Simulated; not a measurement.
# Li2CaF8As, r2SCAN: a self-consistent calculation at fixed positions

Program: an electronic-structure code (development build), plane waves with its own PAW datasets. The cell is a known structure type with other elements put in, at an estimated volume. It was generated, and needn't be a real material.

## Input

Lengths are in Å, energies in eV and positions fractional. Keys for the starting density, mixing and convergence are left out.

```yaml
crystal:
  lattice:
    - [0.0, 5.196322, 0.0]
    - [5.196322, 0.0, 0.0]
    - [2.598161, 2.598161, -5.355174]
  atoms:
    - { symbol: Li, position: [0.5, 0.5, 0.0] }
    - { symbol: Ca, position: [0.0, 0.0, 0.0] }
    - { symbol: F, position: [0.557, 0.6979, 0.1796] }
    - { symbol: F, position: [0.3021, 0.7366, 0.8204] }
    - { symbol: F, position: [0.2634, 0.1225, 0.1796] }
    - { symbol: F, position: [0.8775, 0.443, 0.8204] }
    - { symbol: F, position: [0.0072, 0.609, 0.3592] }
    - { symbol: F, position: [0.391, 0.3664, 0.6408] }
    - { symbol: F, position: [0.6336, 0.0318, 0.3592] }
    - { symbol: F, position: [0.9682, 0.9928, 0.6408] }
    - { symbol: As, position: [0.25, 0.75, 0.5] }
    - { symbol: Li, position: [0.75, 0.25, 0.5] }
kpoints:
  mp_grid: { grid: [4, 4, 4], shift: [0.0, 0.0, 0.0] }
magnetization:
  spin_polarized: false
scf:
  occupations: { method: gaussian, width: 0.23 }
  lower_state_search: "off"
hamiltonian:
  pseudopotentials: { kind: paw }
  xc: r2scan
basis:
  ecutwfc: 500
```

## Result

- Free energy: -13585.0927 eV per cell, -1132.0911 eV per atom (its zero depends on the PAW datasets)
- Energy extrapolated to zero smearing: -13585.0318 eV per cell
- Valence electrons: 87
- k-points at the start of the run: 14
- Spin: not polarised

Electrons near each atom are the smooth valence density's integral over a sphere (radii in Å: Li 1.40, Ca 1.40, F 0.96, As 1.40). The spheres may overlap, only waves up to 11 Å⁻¹ are summed, and the values aren't ionic charges.

| Atom | Electrons |
|---|---|
| Li 1 | 3.47 |
| Ca 2 | 8.44 |
| F 3 | 6.71 |
| F 4 | 6.71 |
| F 5 | 6.71 |
| F 6 | 6.71 |
| F 7 | 6.70 |
| F 8 | 6.70 |
| F 9 | 6.70 |
| F 10 | 6.70 |
| As 11 | 13.65 |
| Li 12 | 3.42 |

Long-wave Fourier components of the smooth valence density, as its integral over the cell times exp(-iG·r), in electrons:

| h k l | d, Å | Re | Im |
|---|---|---|---|
| 0 0 1 | 5.355 | -10.1 | 0.00 |
| 0 1 0 | 4.675 | 4.55 | 13.8 |
| 0 1 1 | 4.675 | 4.55 | -13.8 |
| 1 0 0 | 4.675 | 4.55 | -13.8 |
| 1 0 1 | 4.675 | 4.55 | 13.8 |
| 1 1 1 | 3.674 | -5.42 | 0.00 |
| 1 -1 0 | 3.674 | -5.42 | 0.00 |
| 1 1 0 | 3.030 | 16.4 | -0.21 |
| 1 1 2 | 3.030 | 16.4 | 0.21 |
| 1 -1 1 | 3.030 | 16.4 | -0.21 |
| 1 -1 -1 | 3.030 | 16.4 | 0.21 |
| 0 1 2 | 2.942 | -2.42 | -1.78 |
| 0 1 -1 | 2.942 | -2.42 | 1.78 |
| 1 0 2 | 2.942 | -2.42 | 1.78 |

This state isn't known to be the ground state.
